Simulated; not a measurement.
# NbRb2Cl6, a composed functional: a self-consistent calculation at fixed positions

Program: an electronic-structure code (development build), plane waves with its own PAW datasets. The cell is a known structure type with other elements put in, at an estimated volume. It was generated, and needn't be a real material.

## Input

Lengths are in Å, energies in eV and positions fractional. Keys for the starting density, mixing and convergence are left out.

```yaml
crystal:
  lattice:
    - [0.0, 5.009947, 5.009947]
    - [5.009947, 0.0, 5.009947]
    - [5.009947, 5.009947, 0.0]
  atoms:
    - { symbol: Nb, position: [0.0, 0.0, 0.0] }
    - { symbol: Rb, position: [0.25, 0.25, 0.25] }
    - { symbol: Rb, position: [0.75, 0.75, 0.75] }
    - { symbol: Cl, position: [0.765, 0.235, 0.235] }
    - { symbol: Cl, position: [0.235, 0.765, 0.235] }
    - { symbol: Cl, position: [0.235, 0.765, 0.765] }
    - { symbol: Cl, position: [0.765, 0.235, 0.765] }
    - { symbol: Cl, position: [0.235, 0.235, 0.765] }
    - { symbol: Cl, position: [0.765, 0.765, 0.235] }
kpoints:
  mp_grid: { grid: [3, 3, 3], shift: [0.0, 0.0, 0.0] }
magnetization:
  spin_polarized: false
scf:
  occupations: { method: gaussian, width: 0.1051 }
  lower_state_search: "off"
hamiltonian:
  pseudopotentials: { kind: paw }
  xc: { exchange: r2scan, correlation: pbe }
basis:
  ecutwfc: 500
```

## Result

- Free energy: -17637.3881 eV per cell, -1959.7098 eV per atom (its zero depends on the PAW datasets)
- Energy extrapolated to zero smearing: -17637.3602 eV per cell
- Valence electrons: 73
- k-points at the start of the run: 4
- Spin: not polarised

Electrons near each atom are the smooth valence density's integral over a sphere (radii in Å: Nb 1.40, Rb 1.40, Cl 1.28). The spheres may overlap, only waves up to 11 Å⁻¹ are summed, and the values aren't ionic charges.

| Atom | Electrons |
|---|---|
| Nb 1 | 11.46 |
| Rb 2 | 7.45 |
| Rb 3 | 7.45 |
| Cl 4 | 6.32 |
| Cl 5 | 6.32 |
| Cl 6 | 6.32 |
| Cl 7 | 6.32 |
| Cl 8 | 6.32 |
| Cl 9 | 6.32 |

Long-wave Fourier components of the smooth valence density, as its integral over the cell times exp(-iG·r), in electrons:

| h k l | d, Å | Re | Im |
|---|---|---|---|
| 0 1 0 | 5.785 | 13.7 | 0.00 |
| 1 0 0 | 5.785 | 13.7 | 0.00 |
| 1 1 1 | 5.785 | 13.7 | 0.00 |
| 0 0 1 | 5.785 | 13.7 | 0.00 |
| 0 1 1 | 5.010 | 8.12 | 0.00 |
| 1 0 1 | 5.010 | 8.12 | 0.00 |
| 1 1 0 | 5.010 | 8.12 | 0.00 |
| 1 1 2 | 3.543 | 9.45 | 0.00 |
| 1 -1 0 | 3.543 | 9.45 | 0.00 |
| 0 1 -1 | 3.543 | 9.45 | 0.00 |
| 1 0 -1 | 3.543 | 9.45 | 0.00 |
| 1 2 1 | 3.543 | 9.45 | 0.00 |
| 2 1 1 | 3.543 | 9.45 | 0.00 |
| 0 2 1 | 3.021 | 6.02 | 0.00 |

This state isn't known to be the ground state.
